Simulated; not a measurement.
# S4GeHgCu2, r2SCAN: a self-consistent calculation at fixed positions

Program: an electronic-structure code (development build), plane waves with its own PAW datasets. The cell matches entry 1532032 of the Crystallography Open Database, at 1.008 times its volume per atom.

## Input

Lengths are in Å, energies in eV and positions fractional. Keys for the starting density, mixing and convergence are left out.

```yaml
crystal:
  lattice:
    - [0.0, 5.502117, 0.0]
    - [5.502117, 0.0, 0.0]
    - [2.751058, 2.751058, -5.285383]
  atoms:
    - { symbol: S, position: [0.4, 0.4, 0.7358] }
    - { symbol: S, position: [0.6, 0.1358, 0.2642] }
    - { symbol: S, position: [0.8642, 0.8642, 0.7358] }
    - { symbol: S, position: [0.1358, 0.6, 0.2642] }
    - { symbol: Ge, position: [0.5, 0.5, 0.0] }
    - { symbol: Hg, position: [0.0, 0.0, 0.0] }
    - { symbol: Cu, position: [0.75, 0.25, 0.5] }
    - { symbol: Cu, position: [0.25, 0.75, 0.5] }
kpoints:
  mp_grid: { grid: [4, 4, 4], shift: [0.0, 0.0, 0.5] }
magnetization:
  spin_polarized: false
scf:
  occupations: { method: fermi_dirac }
  lower_state_search: "off"
hamiltonian:
  pseudopotentials: { kind: paw }
  xc: r2scan
basis:
  ecutwfc: 500
```

## Result

- Free energy: -35019.4161 eV per cell, -4377.4270 eV per atom (its zero depends on the PAW datasets)
- Energy extrapolated to zero smearing: -35019.4148 eV per cell
- Valence electrons: 96
- k-points at the start of the run: 11
- Spin: not polarised

Electrons near each atom are the smooth valence density's integral over a sphere (radii in Å: S 1.32, Ge 1.40, Hg 1.40, Cu 1.40). The spheres may overlap, only waves up to 11 Å⁻¹ are summed, and the values aren't ionic charges.

| Atom | Electrons |
|---|---|
| S 1 | 5.45 |
| S 2 | 5.45 |
| S 3 | 5.45 |
| S 4 | 5.45 |
| Ge 5 | 13.21 |
| Hg 6 | 18.70 |
| Cu 7 | 18.76 |
| Cu 8 | 18.76 |

Long-wave Fourier components of the smooth valence density, as its integral over the cell times exp(-iG·r), in electrons:

| h k l | d, Å | Re | Im |
|---|---|---|---|
| 0 0 1 | 5.285 | -7.26 | 0.00 |
| 0 1 0 | 4.881 | 3.37 | 0.00 |
| 0 1 1 | 4.881 | 3.37 | 0.00 |
| 1 0 0 | 4.881 | 3.37 | 0.00 |
| 1 0 1 | 4.881 | 3.37 | 0.00 |
| 1 1 1 | 3.891 | -6.36 | 0.00 |
| 1 -1 0 | 3.891 | -6.36 | 0.00 |
| 1 1 0 | 3.133 | 52.4 | 11.0 |
| 1 1 2 | 3.133 | 52.4 | -11.0 |
| 1 -1 1 | 3.133 | 52.4 | 11.0 |
| 1 -1 -1 | 3.133 | 52.4 | -11.0 |
| 0 1 2 | 2.967 | 3.87 | 0.00 |
| 0 1 -1 | 2.967 | 3.87 | 0.00 |
| 1 0 2 | 2.967 | 3.87 | 0.00 |

This state isn't known to be the ground state.
